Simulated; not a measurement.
# KZnTe3, PBE: a self-consistent calculation at fixed positions

Program: an electronic-structure code (development build), plane waves with its own PAW datasets. The cell is a known structure type with other elements put in, then strained and with its atoms displaced. It was generated, and needn't be a real material.

## Input

Lengths are in Å, energies in eV and positions fractional. Keys for the starting density, mixing and convergence are left out.

```yaml
crystal:
  lattice:
    - [4.783764, 0.055308, -0.028789]
    - [0.055308, 4.872566, 0.12143]
    - [-0.028789, 0.12143, 5.080002]
  atoms:
    - { symbol: K, position: [0.005468, 0.998316, 0.000766] }
    - { symbol: Zn, position: [0.500593, 0.50343, 0.49521] }
    - { symbol: Te, position: [0.48463, 0.476772, 0.011803] }
    - { symbol: Te, position: [0.00183, 0.520561, 0.478717] }
    - { symbol: Te, position: [0.495744, 0.993078, 0.459254] }
kpoints:
  mp_grid: { grid: [4, 4, 4], shift: [0.5, 0.0, 0.5] }
magnetization:
  spin_polarized: false
scf:
  occupations: { method: fermi_dirac, width: 0.0675 }
  lower_state_search: "off"
hamiltonian:
  pseudopotentials: { kind: paw }
  xc: pbe
basis:
  ecutwfc: 420
```

## Result

- Free energy: -25794.7960 eV per cell, -5158.9592 eV per atom (its zero depends on the PAW datasets)
- Energy extrapolated to zero smearing: -25794.7687 eV per cell
- Valence electrons: 69
- k-points at the start of the run: 32
- Spin: not polarised

Electrons near each atom are the smooth valence density's integral over a sphere (radii in Å: K 1.40, Zn 1.40, Te 1.40). The spheres may overlap, only waves up to 11 Å⁻¹ are summed, and the values aren't ionic charges.

| Atom | Electrons |
|---|---|
| K 1 | 7.93 |
| Zn 2 | 12.17 |
| Te 3 | 14.24 |
| Te 4 | 14.30 |
| Te 5 | 14.26 |

Long-wave Fourier components of the smooth valence density, as its integral over the cell times exp(-iG·r), in electrons:

| h k l | d, Å | Re | Im |
|---|---|---|---|
| 0 0 1 | 5.075 | -15.7 | -6.33 |
| 0 1 0 | 4.867 | -15.8 | 0.64 |
| 1 0 0 | 4.783 | -15.9 | -1.91 |
| 0 1 1 | 3.602 | 4.68 | -3.82 |
| 1 0 -1 | 3.503 | 4.11 | -3.14 |
| 1 0 1 | 3.459 | 3.76 | 1.40 |
| 1 1 0 | 3.452 | 3.95 | 2.89 |
| 0 1 -1 | 3.430 | 4.20 | -3.16 |
| 1 -1 0 | 3.372 | 4.14 | -1.64 |
| 1 1 1 | 2.889 | 23.2 | 4.18 |
| 1 -1 -1 | 2.866 | 23.3 | -2.43 |
| 1 1 -1 | 2.821 | 22.3 | -0.90 |
| 1 -1 1 | 2.755 | 22.0 | 2.51 |
| 0 0 2 | 2.538 | 34.4 | 5.26 |

This state isn't known to be the ground state.
